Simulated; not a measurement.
# Sb4Pr2Pd2, PBE: a self-consistent calculation at fixed positions

Program: an electronic-structure code (development build), plane waves with its own PAW datasets. The cell is strained, with displaced atoms. It was generated, and needn't be a real material.

## Input

Lengths are in Å, energies in eV and positions fractional. Keys for the starting density, mixing and convergence are left out.

```yaml
crystal:
  lattice:
    - [4.393789, -0.008887, 0.01686]
    - [-0.008887, 4.325107, -0.031666]
    - [0.036983, -0.069461, 9.647556]
  atoms:
    - { symbol: Sb, position: [0.771414, 0.231938, 0.506809] }
    - { symbol: Sb, position: [0.223284, 0.772006, 0.501844] }
    - { symbol: Sb, position: [0.240313, 0.228002, 0.651333] }
    - { symbol: Sb, position: [0.724736, 0.738421, 0.326935] }
    - { symbol: Pr, position: [0.261011, 0.271033, 0.258758] }
    - { symbol: Pr, position: [0.772264, 0.724056, 0.731136] }
    - { symbol: Pd, position: [0.756413, 0.20982, 0.006128] }
    - { symbol: Pd, position: [0.269183, 0.718255, 0.990861] }
kpoints:
  mp_grid: { grid: [4, 4, 2], shift: [0.5, 0.5, 0.0] }
magnetization:
  spin_polarized: false
scf:
  occupations: { method: fermi_dirac }
  lower_state_search: "off"
hamiltonian:
  pseudopotentials: { kind: paw }
  xc: pbe
basis:
  ecutwfc: 420
```

## Result

- Free energy: -53746.4748 eV per cell, -6718.3094 eV per atom (its zero depends on the PAW datasets)
- Energy extrapolated to zero smearing: -53746.0767 eV per cell
- Valence electrons: 122
- k-points at the start of the run: 16
- Spin: not polarised

Electrons near each atom are the smooth valence density's integral over a sphere (radii in Å: Sb 1.40, Pr 1.40, Pd 1.40). The spheres may overlap, only waves up to 11 Å⁻¹ are summed, and the values aren't ionic charges.

| Atom | Electrons |
|---|---|
| Sb 1 | 13.69 |
| Sb 2 | 13.71 |
| Sb 3 | 13.67 |
| Sb 4 | 13.40 |
| Pr 5 | 10.54 |
| Pr 6 | 10.59 |
| Pd 7 | 16.98 |
| Pd 8 | 16.98 |

Long-wave Fourier components of the smooth valence density, as its integral over the cell times exp(-iG·r), in electrons:

| h k l | d, Å | Re | Im |
|---|---|---|---|
| 0 0 1 | 9.647 | -10.5 | 0.02 |
| 0 0 2 | 4.823 | 25.4 | -3.33 |
| 1 0 0 | 4.394 | 1.78 | 0.00 |
| 0 1 0 | 4.325 | 1.84 | 0.21 |
| 1 0 1 | 4.010 | -0.26 | 4.55 |
| 1 0 -1 | 3.987 | -7.96 | -2.83 |
| 0 1 -1 | 3.968 | -4.26 | -0.59 |
| 0 1 1 | 3.925 | -0.19 | 2.34 |
| 1 0 2 | 3.260 | -9.14 | -4.35 |
| 0 1 -2 | 3.243 | 21.9 | 0.26 |
| 1 0 -2 | 3.236 | 13.4 | 0.54 |
| 0 0 3 | 3.216 | 27.4 | 6.43 |
| 0 1 2 | 3.197 | -12.2 | -4.26 |
| 1 -1 0 | 3.088 | -10.7 | 5.34 |

This state isn't known to be the ground state.
